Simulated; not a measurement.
# Te4Au2I2, r2SCAN: a self-consistent calculation at fixed positions

Program: an electronic-structure code (development build), plane waves with its own PAW datasets. The cell is disordered. It was generated, and needn't be a real material.

## Input

Lengths are in Å, energies in eV and positions fractional. Keys for the starting density, mixing and convergence are left out.

```yaml
crystal:
  lattice:
    - [7.068259, 2.13795, -0.063007]
    - [0.114238, 5.876146, -0.338853]
    - [1.257727, -0.541789, 6.533456]
  atoms:
    - { symbol: Te, position: [0.699819, 0.958928, 0.95926] }
    - { symbol: Te, position: [0.380319, 0.725561, 0.342542] }
    - { symbol: Te, position: [0.153481, 0.65801, 0.826801] }
    - { symbol: Te, position: [0.599507, 0.483351, 0.85758] }
    - { symbol: Au, position: [0.05315, 0.174086, 0.670656] }
    - { symbol: Au, position: [0.232788, 0.237558, 0.107852] }
    - { symbol: I, position: [0.932099, 0.714482, 0.436063] }
    - { symbol: I, position: [0.54151, 0.178681, 0.445601] }
kpoints:
  mp_grid: { grid: [3, 4, 3], shift: [0.0, 0.5, 0.5] }
magnetization:
  spin_polarized: false
scf:
  occupations: { method: fermi_dirac }
  lower_state_search: "off"
hamiltonian:
  pseudopotentials: { kind: paw }
  xc: r2scan
basis:
  ecutwfc: 500
```

## Result

- Free energy: -69357.6695 eV per cell, -8669.7087 eV per atom (its zero depends on the PAW datasets)
- Energy extrapolated to zero smearing: -69357.5604 eV per cell
- Valence electrons: 136
- k-points at the start of the run: 18
- Spin: not polarised

Electrons near each atom are the smooth valence density's integral over a sphere (radii in Å: Te 1.40, Au 1.40, I 1.40). The spheres may overlap, only waves up to 11 Å⁻¹ are summed, and the values aren't ionic charges.

| Atom | Electrons |
|---|---|
| Te 1 | 13.89 |
| Te 2 | 13.84 |
| Te 3 | 13.84 |
| Te 4 | 13.88 |
| Au 5 | 17.60 |
| Au 6 | 17.58 |
| I 7 | 14.99 |
| I 8 | 14.97 |

Long-wave Fourier components of the smooth valence density, as its integral over the cell times exp(-iG·r), in electrons:

| h k l | d, Å | Re | Im |
|---|---|---|---|
| 1 0 0 | 6.882 | -0.78 | -12.2 |
| 0 0 1 | 6.480 | -1.68 | 8.50 |
| 0 1 0 | 5.498 | 2.14 | -3.47 |
| 1 0 1 | 5.277 | -15.7 | 15.0 |
| 1 1 0 | 5.233 | -5.18 | 14.4 |
| 0 1 -1 | 4.653 | -8.06 | 0.56 |
| 1 0 -1 | 4.305 | 1.96 | -17.7 |
| 1 1 -1 | 4.130 | -11.2 | -18.2 |
| 1 1 1 | 4.016 | -0.19 | 15.5 |
| 0 1 1 | 3.846 | 1.26 | -10.9 |
| 1 -1 0 | 3.730 | 8.85 | 1.67 |
| 1 -1 1 | 3.628 | 8.75 | 18.9 |
| 2 1 0 | 3.489 | -28.2 | -3.42 |
| 2 0 0 | 3.441 | 6.47 | -23.3 |

This state isn't known to be the ground state.
